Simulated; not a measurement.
# Li8Sm4, r2SCAN: a self-consistent calculation at fixed positions

Program: an electronic-structure code (development build), plane waves with its own PAW datasets. The cell is a known structure type with other elements put in, at an estimated volume. It was generated, and needn't be a real material.

## Input

Lengths are in Å, energies in eV and positions fractional. Keys for the starting density, mixing and convergence are left out.

```yaml
crystal:
  lattice:
    - [3.71613457, 3.71613457, 7.43226914]
    - [7.43226914, 3.71613457, 3.71613457]
    - [3.71613457, 7.43226914, 3.71613457]
  atoms:
    - { symbol: Li, position: [0.3125, 0.3125, 0.3125] }
    - { symbol: Li, position: [0.8125, 0.8125, 0.8125] }
    - { symbol: Li, position: [0.0625, 0.5625, 0.0625] }
    - { symbol: Li, position: [0.5625, 0.0625, 0.5625] }
    - { symbol: Li, position: [0.0625, 0.5625, 0.5625] }
    - { symbol: Li, position: [0.5625, 0.0625, 0.0625] }
    - { symbol: Li, position: [0.0625, 0.0625, 0.5625] }
    - { symbol: Li, position: [0.5625, 0.5625, 0.0625] }
    - { symbol: Sm, position: [0.0, 0.0, 0.0] }
    - { symbol: Sm, position: [0.5, 0.5, 0.5] }
    - { symbol: Sm, position: [0.125, 0.125, 0.125] }
    - { symbol: Sm, position: [0.625, 0.625, 0.625] }
kpoints:
  mp_grid: { grid: [4, 4, 4], shift: [0.0, 0.0, 0.0] }
magnetization:
  spin_polarized: true
scf:
  occupations: { method: fermi_dirac }
hamiltonian:
  pseudopotentials: { kind: paw }
  xc: r2scan
basis:
  ecutwfc: 500
```

## Result

- Free energy: -34669.2937 eV per cell, -2889.1078 eV per atom (its zero depends on the PAW datasets)
- Energy extrapolated to zero smearing: -34669.1061 eV per cell
- Valence electrons: 88
- k-points at the start of the run: 36 (the crystal's symmetry wasn't imposed)
- Spin: collinear
- Total spin moment of the cell: about 29.1 μB

Electrons near each atom are the smooth valence density's integral over a sphere (radii in Å: Li 1.40, Sm 1.40). The spheres may overlap, only waves up to 11 Å⁻¹ are summed, and the values aren't ionic charges. The spin moments are the program's own, from other spheres that don't overlap.

| Atom | Electrons | Spin moment, μB |
|---|---|---|
| Li 1 | 2.95 | 0.11 |
| Li 2 | 2.95 | 0.11 |
| Li 3 | 2.95 | 0.11 |
| Li 4 | 2.95 | 0.11 |
| Li 5 | 2.95 | 0.11 |
| Li 6 | 2.95 | 0.11 |
| Li 7 | 2.95 | 0.11 |
| Li 8 | 2.95 | 0.11 |
| Sm 9 | 13.96 | 6.09 |
| Sm 10 | 13.96 | 6.09 |
| Sm 11 | 13.96 | 6.09 |
| Sm 12 | 13.96 | 6.09 |

Long-wave Fourier components of the smooth valence density, as its integral over the cell times exp(-iG·r), in electrons:

| h k l | d, Å | Re | Im |
|---|---|---|---|
| 1 0 1 | 4.291 | 16.4 | -16.4 |
| 0 1 1 | 4.291 | 16.4 | -16.4 |
| 1 1 0 | 4.291 | 16.4 | -16.4 |
| 2 2 2 | 4.291 | 16.4 | 16.4 |
| 3 2 3 | 2.628 | 30.4 | 0.00 |
| 0 1 -1 | 2.628 | 30.4 | 0.00 |
| 1 0 -1 | 2.628 | 30.4 | 0.00 |
| 1 -1 0 | 2.628 | 30.4 | 0.00 |
| 3 3 2 | 2.628 | 30.4 | 0.00 |
| 2 3 3 | 2.628 | 30.4 | 0.00 |
| 0 0 2 | 2.241 | 16.8 | -16.8 |
| 0 2 0 | 2.241 | 16.8 | -16.8 |
| 1 2 3 | 2.241 | 16.8 | 16.8 |
| 2 0 0 | 2.241 | 16.8 | -16.8 |

This state isn't known to be the ground state. An open f shell has many self-consistent states, and a run often ends in a higher one.
